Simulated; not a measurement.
# Dy6As2O8, r2SCAN: a self-consistent calculation at fixed positions

Program: an electronic-structure code (development build), plane waves with its own PAW datasets. The cell is a known structure type with other elements put in, at an estimated volume. It was generated, and needn't be a real material.

## Input

Lengths are in Å, energies in eV and positions fractional. Keys for the starting density, mixing and convergence are left out.

```yaml
crystal:
  lattice:
    - [7.184981, 0.0, 0.0]
    - [0.0, 6.156172, 0.0]
    - [0.0, 0.0, 5.704981]
  atoms:
    - { symbol: Dy, position: [0.2481, 0.3277, 0.986] }
    - { symbol: Dy, position: [0.2519, 0.6723, 0.486] }
    - { symbol: Dy, position: [0.7519, 0.3277, 0.986] }
    - { symbol: Dy, position: [0.7481, 0.6723, 0.486] }
    - { symbol: Dy, position: [0.5, 0.8428, 0.9893] }
    - { symbol: Dy, position: [0.0, 0.1572, 0.4893] }
    - { symbol: As, position: [0.0, 0.8243, 0.0] }
    - { symbol: As, position: [0.5, 0.1757, 0.5] }
    - { symbol: O, position: [0.20777, 0.68676, 0.8961] }
    - { symbol: O, position: [0.29223, 0.31324, 0.3961] }
    - { symbol: O, position: [0.79223, 0.68676, 0.8961] }
    - { symbol: O, position: [0.70777, 0.31324, 0.3961] }
    - { symbol: O, position: [0.0, 0.1052, 0.9004] }
    - { symbol: O, position: [0.5, 0.8948, 0.4004] }
    - { symbol: O, position: [0.5, 0.1814, 0.8172] }
    - { symbol: O, position: [0.0, 0.8186, 0.3172] }
kpoints:
  mp_grid: { grid: [3, 3, 3], shift: [0.5, 0.0, 0.0] }
magnetization:
  spin_polarized: false
scf:
  occupations: { method: gaussian, width: 0.1452 }
  lower_state_search: standard
hamiltonian:
  pseudopotentials: { kind: paw }
  xc: r2scan
basis:
  ecutwfc: 500
```

## Result

- Free energy: -77966.0102 eV per cell, -4872.8756 eV per atom (its zero depends on the PAW datasets)
- Energy extrapolated to zero smearing: -77965.6367 eV per cell
- Valence electrons: 198
- k-points at the start of the run: 8
- Spin: not polarised

Electrons near each atom are the smooth valence density's integral over a sphere (radii in Å: Dy 1.40, As 1.40, O 0.95). The spheres may overlap, only waves up to 11 Å⁻¹ are summed, and the values aren't ionic charges.

| Atom | Electrons |
|---|---|
| Dy 1 | 18.07 |
| Dy 2 | 18.07 |
| Dy 3 | 18.07 |
| Dy 4 | 18.07 |
| Dy 5 | 18.03 |
| Dy 6 | 18.03 |
| As 7 | 15.55 |
| As 8 | 15.55 |
| O 9 | 5.78 |
| O 10 | 5.78 |
| O 11 | 5.78 |
| O 12 | 5.78 |
| O 13 | 5.80 |
| O 14 | 5.80 |
| O 15 | 5.84 |
| O 16 | 5.84 |

Long-wave Fourier components of the smooth valence density, as its integral over the cell times exp(-iG·r), in electrons:

| h k l | d, Å | Re | Im |
|---|---|---|---|
| 0 1 0 | 6.156 | 2.94 | 0.00 |
| 1 1 0 | 4.675 | 0.00 | 2.66 |
| 1 -1 0 | 4.675 | 0.00 | -2.66 |
| 1 0 1 | 4.468 | 1.96 | -2.14 |
| 1 0 -1 | 4.468 | 1.96 | 2.14 |
| 0 1 1 | 4.184 | 3.73 | -1.27 |
| 0 1 -1 | 4.184 | -3.73 | -1.27 |
| 1 1 1 | 3.616 | -2.96 | -1.47 |
| 1 1 -1 | 3.616 | -2.96 | 1.47 |
| 1 -1 1 | 3.616 | -2.96 | -1.47 |
| 1 -1 -1 | 3.616 | -2.96 | 1.47 |
| 2 0 0 | 3.592 | -3.31 | 0.00 |
| 2 1 0 | 3.103 | 64.9 | 0.00 |
| 2 -1 0 | 3.103 | 64.9 | 0.00 |

This state isn't known to be the ground state.
